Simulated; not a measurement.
# IrF6Ba, r2SCAN: a self-consistent calculation at fixed positions

Program: an electronic-structure code (development build), plane waves with its own PAW datasets. The cell is strained, with displaced atoms. It was generated, and needn't be a real material.

## Input

Lengths are in Å, energies in eV and positions fractional. Keys for the starting density, mixing and convergence are left out.

```yaml
crystal:
  lattice:
    - [3.729781, 2.150067, 2.490351]
    - [-3.718257, 2.159232, 2.464733]
    - [0.013699, -4.300734, 2.470017]
  atoms:
    - { symbol: Ir, position: [0.990579, 0.962546, 0.991112] }
    - { symbol: F, position: [0.210087, 0.357989, 0.891944] }
    - { symbol: F, position: [0.916123, 0.232208, 0.378338] }
    - { symbol: F, position: [0.341895, 0.909714, 0.173454] }
    - { symbol: F, position: [0.74318, 0.69401, 0.062702] }
    - { symbol: F, position: [0.106104, 0.799127, 0.739678] }
    - { symbol: F, position: [0.646721, 0.120745, 0.765218] }
    - { symbol: Ba, position: [0.500751, 0.495773, 0.513154] }
kpoints:
  mp_grid: { grid: [4, 4, 4], shift: [0.0, 0.0, 0.5] }
magnetization:
  spin_polarized: false
scf:
  occupations: { method: fermi_dirac }
  lower_state_search: "off"
hamiltonian:
  pseudopotentials: { kind: paw }
  xc: r2scan
basis:
  ecutwfc: 500
```

## Result

- Free energy: -22771.4616 eV per cell, -2846.4327 eV per atom (its zero depends on the PAW datasets)
- Energy extrapolated to zero smearing: -22771.3639 eV per cell
- Valence electrons: 69
- k-points at the start of the run: 32
- Spin: not polarised

Electrons near each atom are the smooth valence density's integral over a sphere (radii in Å: Ir 1.40, F 0.96, Ba 1.40). The spheres may overlap, only waves up to 11 Å⁻¹ are summed, and the values aren't ionic charges.

| Atom | Electrons |
|---|---|
| Ir 1 | 17.17 |
| F 2 | 6.67 |
| F 3 | 6.68 |
| F 4 | 6.74 |
| F 5 | 6.81 |
| F 6 | 7.07 |
| F 7 | 6.68 |
| Ba 8 | 7.29 |

Long-wave Fourier components of the smooth valence density, as its integral over the cell times exp(-iG·r), in electrons:

| h k l | d, Å | Re | Im |
|---|---|---|---|
| 1 0 0 | 4.884 | 11.6 | 0.02 |
| 0 0 1 | 4.866 | 16.5 | 5.46 |
| 0 1 0 | 4.861 | 13.2 | 2.40 |
| 0 1 -1 | 3.730 | 10.9 | 9.56 |
| 1 -1 0 | 3.724 | 9.33 | -0.60 |
| 1 0 -1 | 3.722 | 8.71 | -3.80 |
| 1 0 1 | 3.225 | 11.7 | -0.63 |
| 1 1 0 | 3.221 | 12.0 | 1.82 |
| 0 1 1 | 3.207 | 13.3 | 8.61 |
| 1 -1 1 | 2.966 | 14.5 | -4.40 |
| 1 1 -1 | 2.963 | 13.4 | 1.20 |
| 1 -1 -1 | 2.948 | 9.99 | -3.53 |
| 1 1 1 | 2.475 | -21.3 | 5.11 |
| 2 0 0 | 2.442 | 1.28 | -2.49 |

This state isn't known to be the ground state.
